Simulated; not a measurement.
# NH, a composed functional: a self-consistent calculation at fixed positions

Program: an electronic-structure code (development build), plane waves with its own PAW datasets. The system is an isolated atom, molecule or cluster in a periodic box.

## Input

Lengths are in Å, energies in eV and positions fractional. Keys for the starting density, mixing and convergence are left out.

```yaml
crystal:
  lattice:
    - [8.908377, 0.0, 0.0]
    - [0.0, 9.844059, 0.0]
    - [0.0, 0.0, 9.348815]
  atoms:
    - { symbol: "N", position: [0.476550062, 0.540417656, 0.540397004], spin: 2.0 }
    - { symbol: H, position: [0.523449938, 0.459582344, 0.459602996] }
kpoints:
  mp_grid: { grid: [1, 1, 1], shift: [0.0, 0.0, 0.0] }
magnetization:
  spin_polarized: true
scf:
  occupations: { method: fermi_dirac, width: 0.0162 }
hamiltonian:
  pseudopotentials: { kind: paw }
  xc: { exchange: r2scan, correlation: pbe }
basis:
  ecutwfc: 500
```

## Result

- Free energy: -397.1125 eV per cell, -198.5563 eV per atom (its zero depends on the PAW datasets)
- Energy extrapolated to zero smearing: -397.1125 eV per cell
- Valence electrons: 6
- k-points at the start of the run: 1
- Spin: collinear
- Total spin moment of the cell: about 2.0 μB

Electrons near each atom are the smooth valence density's integral over a sphere (radii in Å: N 1.02, H 0.66). The spheres may overlap, only waves up to 11 Å⁻¹ are summed, and the values aren't ionic charges. The spin moments are the program's own, from other spheres that don't overlap.

| Atom | Electrons | Spin moment, μB |
|---|---|---|
| N 1 | 4.37 | 0.69 |
| H 2 | 0.75 | -0.03 |

Long-wave Fourier components of the smooth valence density, as its integral over the cell times exp(-iG·r), in electrons:

| h k l | d, Å | Re | Im |
|---|---|---|---|
| 0 1 0 | 9.844 | -5.54 | 1.08 |
| 0 0 1 | 9.349 | -5.52 | 1.07 |
| 1 0 0 | 8.908 | -5.62 | -0.62 |
| 0 1 1 | 6.779 | 4.74 | -1.96 |
| 0 1 -1 | 6.779 | 5.47 | 0.00 |
| 1 1 0 | 6.605 | 5.41 | -0.43 |
| 1 -1 0 | 6.605 | 4.98 | 1.58 |
| 1 0 1 | 6.449 | 5.38 | -0.43 |
| 1 0 -1 | 6.449 | 4.96 | 1.57 |
| 1 1 1 | 5.395 | -4.84 | 1.36 |
| 1 1 -1 | 5.395 | -5.13 | -0.57 |
| 1 -1 1 | 5.395 | -5.13 | -0.57 |
| 1 -1 -1 | 5.395 | -4.06 | -2.31 |
| 0 2 0 | 4.922 | 4.38 | -1.80 |

This state isn't known to be the ground state.
